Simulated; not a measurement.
# CsCdN3O6, r2SCAN: a self-consistent calculation at fixed positions

Program: an electronic-structure code (development build), plane waves with its own PAW datasets. The cell is a known structure type with other elements put in, at an estimated volume. It was generated, and needn't be a real material.

## Input

Lengths are in Å, energies in eV and positions fractional. Keys for the starting density, mixing and convergence are left out.

```yaml
crystal:
  lattice:
    - [5.482613, 0.0, 0.0]
    - [0.0, 5.482613, 0.0]
    - [0.0, 0.0, 5.482613]
  atoms:
    - { symbol: Cs, position: [0.0, 0.0, 0.0] }
    - { symbol: Cd, position: [0.5, 0.5, 0.5] }
    - { symbol: "N", position: [0.0, 0.5, 0.5] }
    - { symbol: "N", position: [0.5, 0.0, 0.5] }
    - { symbol: "N", position: [0.5, 0.5, 0.0] }
    - { symbol: O, position: [0.0, 0.24, 0.5] }
    - { symbol: O, position: [0.0, 0.76, 0.5] }
    - { symbol: O, position: [0.5, 0.0, 0.24] }
    - { symbol: O, position: [0.5, 0.0, 0.76] }
    - { symbol: O, position: [0.24, 0.5, 0.0] }
    - { symbol: O, position: [0.76, 0.5, 0.0] }
kpoints:
  mp_grid: { grid: [4, 4, 4], shift: [0.5, 0.5, 0.5] }
magnetization:
  spin_polarized: false
scf:
  occupations: { method: fermi_dirac, width: 0.0311 }
  lower_state_search: "off"
hamiltonian:
  pseudopotentials: { kind: paw }
  xc: r2scan
basis:
  ecutwfc: 500
```

## Result

- Free energy: -18494.5298 eV per cell, -1681.3209 eV per atom (its zero depends on the PAW datasets)
- Energy extrapolated to zero smearing: -18494.4969 eV per cell
- Valence electrons: 80
- k-points at the start of the run: 4
- Spin: not polarised

Electrons near each atom are the smooth valence density's integral over a sphere (radii in Å: Cs 1.40, Cd 1.40, N 1.02, O 0.95). The spheres may overlap, only waves up to 11 Å⁻¹ are summed, and the values aren't ionic charges.

| Atom | Electrons |
|---|---|
| Cs 1 | 6.72 |
| Cd 2 | 18.45 |
| N 3 | 4.98 |
| N 4 | 4.98 |
| N 5 | 4.98 |
| O 6 | 5.54 |
| O 7 | 5.54 |
| O 8 | 5.54 |
| O 9 | 5.54 |
| O 10 | 5.54 |
| O 11 | 5.54 |

Long-wave Fourier components of the smooth valence density, as its integral over the cell times exp(-iG·r), in electrons:

| h k l | d, Å | Re | Im |
|---|---|---|---|
| 0 0 1 | 5.483 | -14.7 | 0.00 |
| 0 1 0 | 5.483 | -14.7 | 0.00 |
| 1 0 0 | 5.483 | -14.7 | 0.00 |
| 0 1 1 | 3.877 | 6.40 | 0.00 |
| 0 1 -1 | 3.877 | 6.40 | 0.00 |
| 1 0 1 | 3.877 | 6.40 | 0.00 |
| 1 0 -1 | 3.877 | 6.40 | 0.00 |
| 1 1 0 | 3.877 | 6.40 | 0.00 |
| 1 -1 0 | 3.877 | 6.40 | 0.00 |
| 1 1 1 | 3.165 | -2.59 | 0.00 |
| 1 1 -1 | 3.165 | -2.59 | 0.00 |
| 1 -1 1 | 3.165 | -2.59 | 0.00 |
| 1 -1 -1 | 3.165 | -2.59 | 0.00 |
| 0 0 2 | 2.741 | 31.5 | 0.00 |

This state isn't known to be the ground state.
